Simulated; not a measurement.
# Ca2O4H4, a composed functional: a self-consistent calculation at fixed positions

Program: an electronic-structure code (development build), plane waves with its own PAW datasets. The cell is a known structure type with other elements put in, at an estimated volume, with no exact symmetry. It was generated, and needn't be a real material.

## Input

Lengths are in Å, energies in eV and positions fractional. Keys for the starting density, mixing and convergence are left out.

```yaml
crystal:
  lattice:
    - [0.04473968, 6.40502813, -0.04658946]
    - [-3.65678203, -0.02583593, 0.00425249]
    - [-0.00581031, -0.03674963, 4.97402234]
  atoms:
    - { symbol: Ca, position: [0.99695, 0.998679, 0.004482] }
    - { symbol: Ca, position: [0.500164, 0.502589, 0.998093] }
    - { symbol: O, position: [0.332239, 0.005103, 0.747067] }
    - { symbol: O, position: [0.836386, 0.499844, 0.748658] }
    - { symbol: O, position: [0.167342, 0.497565, 0.257382] }
    - { symbol: O, position: [0.668706, 0.00427, 0.255236] }
    - { symbol: H, position: [0.335738, 0.998162, 0.55146] }
    - { symbol: H, position: [0.829779, 0.497402, 0.549863] }
    - { symbol: H, position: [0.167015, 0.499617, 0.449163] }
    - { symbol: H, position: [0.66569, 0.994749, 0.446866] }
kpoints:
  mp_grid: { grid: [3, 5, 4], shift: [0.0, 0.5, 0.0] }
magnetization:
  spin_polarized: false
scf:
  occupations: { method: cold, width: 0.0127 }
  lower_state_search: "off"
hamiltonian:
  pseudopotentials: { kind: paw }
  xc: { exchange: { rpw86: 0.75, pbe: 0.25 }, correlation: lyp }
basis:
  ecutwfc: 420
```

## Result

- Free energy: -6027.6920 eV per cell, -602.7692 eV per atom (its zero depends on the PAW datasets)
- Energy extrapolated to zero smearing: -6027.6920 eV per cell
- Valence electrons: 48
- k-points at the start of the run: 31
- Spin: not polarised

Electrons near each atom are the smooth valence density's integral over a sphere (radii in Å: Ca 1.40, O 0.95, H 0.66). The spheres may overlap, only waves up to 11 Å⁻¹ are summed, and the values aren't ionic charges.

| Atom | Electrons |
|---|---|
| Ca 1 | 8.44 |
| Ca 2 | 8.43 |
| O 3 | 5.81 |
| O 4 | 5.80 |
| O 5 | 5.83 |
| O 6 | 5.84 |
| H 7 | 1.04 |
| H 8 | 1.00 |
| H 9 | 1.09 |
| H 10 | 1.09 |

Long-wave Fourier components of the smooth valence density, as its integral over the cell times exp(-iG·r), in electrons:

| h k l | d, Å | Re | Im |
|---|---|---|---|
| 1 0 0 | 6.404 | 0.15 | 0.12 |
| 0 0 1 | 4.974 | 11.9 | -0.13 |
| 1 0 -1 | 3.956 | -0.10 | 0.44 |
| 1 0 1 | 3.901 | 0.10 | 0.04 |
| 0 1 0 | 3.656 | 0.00 | -0.21 |
| 2 0 0 | 3.202 | 1.23 | 0.34 |
| 1 -1 0 | 3.195 | 1.36 | 0.15 |
| 1 1 0 | 3.156 | 1.17 | 0.22 |
| 0 1 1 | 2.949 | -0.02 | -0.08 |
| 0 1 -1 | 2.943 | 0.05 | 0.37 |
| 2 0 -1 | 2.710 | 26.7 | 0.24 |
| 1 -1 -1 | 2.699 | -3.88 | -0.03 |
| 1 -1 1 | 2.677 | 26.5 | -0.10 |
| 2 0 1 | 2.675 | -3.77 | 0.51 |

This state isn't known to be the ground state.
